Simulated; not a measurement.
# H2Al2B2, revPBE: a self-consistent calculation at fixed positions

Program: an electronic-structure code (development build), plane waves with its own PAW datasets. The cell is a known structure type with other elements put in, then strained and with its atoms displaced. It was generated, and needn't be a real material.

## Input

Lengths are in Å, energies in eV and positions fractional. Keys for the starting density, mixing and convergence are left out.

```yaml
crystal:
  lattice:
    - [2.944492, 0.007242, -0.020516]
    - [1.456519, -6.40882, -0.015018]
    - [0.019877, -0.002124, -2.879784]
  atoms:
    - { symbol: H, position: [0.928578, 0.186878, 0.725201] }
    - { symbol: H, position: [0.087912, 0.819877, 0.247416] }
    - { symbol: Al, position: [0.277815, 0.409312, 0.211821] }
    - { symbol: Al, position: [0.675676, 0.618582, 0.729912] }
    - { symbol: B, position: [0.453326, 0.053688, 0.238406] }
    - { symbol: B, position: [0.530606, 0.930424, 0.742213] }
kpoints:
  mp_grid: { grid: [6, 3, 6], shift: [0.5, 0.0, 0.5] }
magnetization:
  spin_polarized: false
scf:
  occupations: { method: fermi_dirac }
  lower_state_search: "off"
hamiltonian:
  pseudopotentials: { kind: paw }
  xc: revpbe
basis:
  ecutwfc: 420
```

## Result

- Free energy: -1418.5787 eV per cell, -236.4298 eV per atom (its zero depends on the PAW datasets)
- Energy extrapolated to zero smearing: -1418.5531 eV per cell
- Valence electrons: 14
- k-points at the start of the run: 54
- Spin: not polarised

Electrons near each atom are the smooth valence density's integral over a sphere (radii in Å: H 0.66, Al 1.40, B 1.15). The spheres may overlap, only waves up to 11 Å⁻¹ are summed, and the values aren't ionic charges.

| Atom | Electrons |
|---|---|
| H 1 | 0.49 |
| H 2 | 0.51 |
| Al 3 | 2.48 |
| Al 4 | 2.68 |
| B 5 | 3.02 |
| B 6 | 3.17 |

Long-wave Fourier components of the smooth valence density, as its integral over the cell times exp(-iG·r), in electrons:

| h k l | d, Å | Re | Im |
|---|---|---|---|
| 0 1 0 | 6.412 | 2.07 | 0.52 |
| 0 2 0 | 3.206 | 1.70 | 0.20 |
| 0 0 1 | 2.880 | 0.00 | 0.08 |
| 1 0 0 | 2.873 | -1.88 | -0.18 |
| 1 1 0 | 2.866 | -2.03 | -0.39 |
| 0 1 1 | 2.628 | -0.10 | -0.01 |
| 0 1 -1 | 2.625 | 0.03 | 0.01 |
| 1 -1 0 | 2.430 | -1.55 | 0.09 |
| 1 2 0 | 2.419 | -1.77 | -0.27 |
| 0 2 1 | 2.144 | -0.25 | -0.13 |
| 0 2 -1 | 2.141 | 0.38 | 0.07 |
| 0 3 0 | 2.138 | -0.50 | 0.18 |
| 1 0 1 | 2.047 | -0.46 | -0.02 |
| 1 1 1 | 2.046 | 0.35 | -0.08 |

This state isn't known to be the ground state.
